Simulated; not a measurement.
# Gd2Mg2, r2SCAN: a self-consistent calculation at fixed positions

Program: an electronic-structure code (development build), plane waves with its own PAW datasets. The cell is a known structure type with other elements put in, then strained and with its atoms displaced. It was generated, and needn't be a real material.

## Input

Lengths are in Å, energies in eV and positions fractional. Keys for the starting density, mixing and convergence are left out.

```yaml
crystal:
  lattice:
    - [5.287123, 0.031823, -0.007798]
    - [0.038487, 6.326962, 0.018941]
    - [0.023819, 0.016657, 5.593933]
  atoms:
    - { symbol: Gd, position: [0.028296, 0.101861, 0.248608] }
    - { symbol: Gd, position: [0.007952, 0.793013, 0.745502] }
    - { symbol: Mg, position: [0.561658, 0.703533, 0.197121] }
    - { symbol: Mg, position: [0.531598, 0.293696, 0.781719] }
kpoints:
  mp_grid: { grid: [4, 3, 3], shift: [0.5, 0.5, 0.0] }
magnetization:
  spin_polarized: false
scf:
  occupations: { method: gaussian, width: 0.0137 }
hamiltonian:
  pseudopotentials: { kind: paw }
  xc: r2scan
basis:
  ecutwfc: 500
```

## Result

- Free energy: -22527.3778 eV per cell, -5631.8444 eV per atom (its zero depends on the PAW datasets)
- Energy extrapolated to zero smearing: -22527.3773 eV per cell
- Valence electrons: 56
- k-points at the start of the run: 18
- Spin: not polarised

Electrons near each atom are the smooth valence density's integral over a sphere (radii in Å: Gd 1.40, Mg 1.40). The spheres may overlap, only waves up to 11 Å⁻¹ are summed, and the values aren't ionic charges.

| Atom | Electrons |
|---|---|
| Gd 1 | 15.76 |
| Gd 2 | 15.75 |
| Mg 3 | 8.68 |
| Mg 4 | 8.63 |

Long-wave Fourier components of the smooth valence density, as its integral over the cell times exp(-iG·r), in electrons:

| h k l | d, Å | Re | Im |
|---|---|---|---|
| 0 1 0 | 6.327 | 11.6 | 5.68 |
| 0 0 1 | 5.594 | 4.35 | 0.30 |
| 1 0 0 | 5.287 | 12.5 | 1.69 |
| 0 1 1 | 4.203 | -6.68 | -6.38 |
| 0 1 -1 | 4.178 | 4.26 | 7.50 |
| 1 1 0 | 4.081 | 15.7 | 2.01 |
| 1 -1 0 | 4.033 | 19.9 | -8.52 |
| 1 0 1 | 3.848 | -4.42 | 0.77 |
| 1 0 -1 | 3.837 | -3.79 | 1.80 |
| 1 1 1 | 3.306 | -31.8 | -1.70 |
| 1 1 -1 | 3.288 | 32.4 | -1.21 |
| 1 -1 -1 | 3.274 | -26.8 | 12.1 |
| 1 -1 1 | 3.269 | 30.0 | -10.6 |
| 0 2 0 | 3.163 | -18.4 | -5.07 |

This state isn't known to be the ground state.
